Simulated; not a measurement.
# Zn2SiEu2, PBE: a self-consistent calculation at fixed positions

Program: an electronic-structure code (development build), plane waves with its own PAW datasets. The cell is a crystal's, with a point defect. It was generated, and needn't be a real material.

## Input

Lengths are in Å, energies in eV and positions fractional. Keys for the starting density, mixing and convergence are left out.

```yaml
crystal:
  lattice:
    - [2.148047, 3.711476, 0.000681]
    - [-2.151901, 3.713701, -0.010539]
    - [0.02247, -0.011399, 8.608757]
  atoms:
    - { symbol: Zn, position: [0.337464, 0.345732, 0.256134] }
    - { symbol: Zn, position: [0.679913, 0.649207, 0.754566] }
    - { symbol: Si, position: [0.3479, 0.315375, 0.736366] }
    - { symbol: Eu, position: [0.998827, 0.963454, 0.012523] }
    - { symbol: Eu, position: [0.000329, 0.00449, 0.511182] }
kpoints:
  mp_grid: { grid: [5, 5, 2], shift: [0.5, 0.5, 0.5] }
magnetization:
  spin_polarized: false
scf:
  occupations: { method: fermi_dirac }
  lower_state_search: "off"
hamiltonian:
  pseudopotentials: { kind: paw }
  xc: pbe
basis:
  ecutwfc: 420
```

## Result

- Free energy: -24794.7919 eV per cell, -4958.9584 eV per atom (its zero depends on the PAW datasets)
- Energy extrapolated to zero smearing: -24793.8689 eV per cell
- Valence electrons: 62
- k-points at the start of the run: 25
- Spin: not polarised

Electrons near each atom are the smooth valence density's integral over a sphere (radii in Å: Zn 1.40, Si 1.40, Eu 1.40). The spheres may overlap, only waves up to 11 Å⁻¹ are summed, and the values aren't ionic charges.

| Atom | Electrons |
|---|---|
| Zn 1 | 11.03 |
| Zn 2 | 11.42 |
| Si 3 | 3.29 |
| Eu 4 | 14.65 |
| Eu 5 | 14.70 |

Long-wave Fourier components of the smooth valence density, as its integral over the cell times exp(-iG·r), in electrons:

| h k l | d, Å | Re | Im |
|---|---|---|---|
| 0 0 1 | 8.609 | -0.43 | 3.35 |
| 0 0 2 | 4.304 | 2.53 | -2.76 |
| 0 1 0 | 3.723 | 10.7 | 0.46 |
| 1 0 0 | 3.719 | 12.7 | -0.89 |
| 1 1 0 | 3.713 | 13.0 | 4.16 |
| 0 1 -1 | 3.424 | 12.9 | 4.21 |
| 1 0 1 | 3.418 | -14.4 | 0.69 |
| 1 1 -1 | 3.412 | -15.2 | 3.59 |
| 1 0 -1 | 3.410 | 14.7 | 0.79 |
| 0 1 1 | 3.410 | -13.2 | 2.50 |
| 1 1 1 | 3.406 | 14.8 | 0.73 |
| 0 0 3 | 2.869 | 0.45 | -0.94 |
| 0 1 -2 | 2.824 | 27.3 | 5.85 |
| 1 0 2 | 2.819 | 26.1 | -2.93 |

This state isn't known to be the ground state.
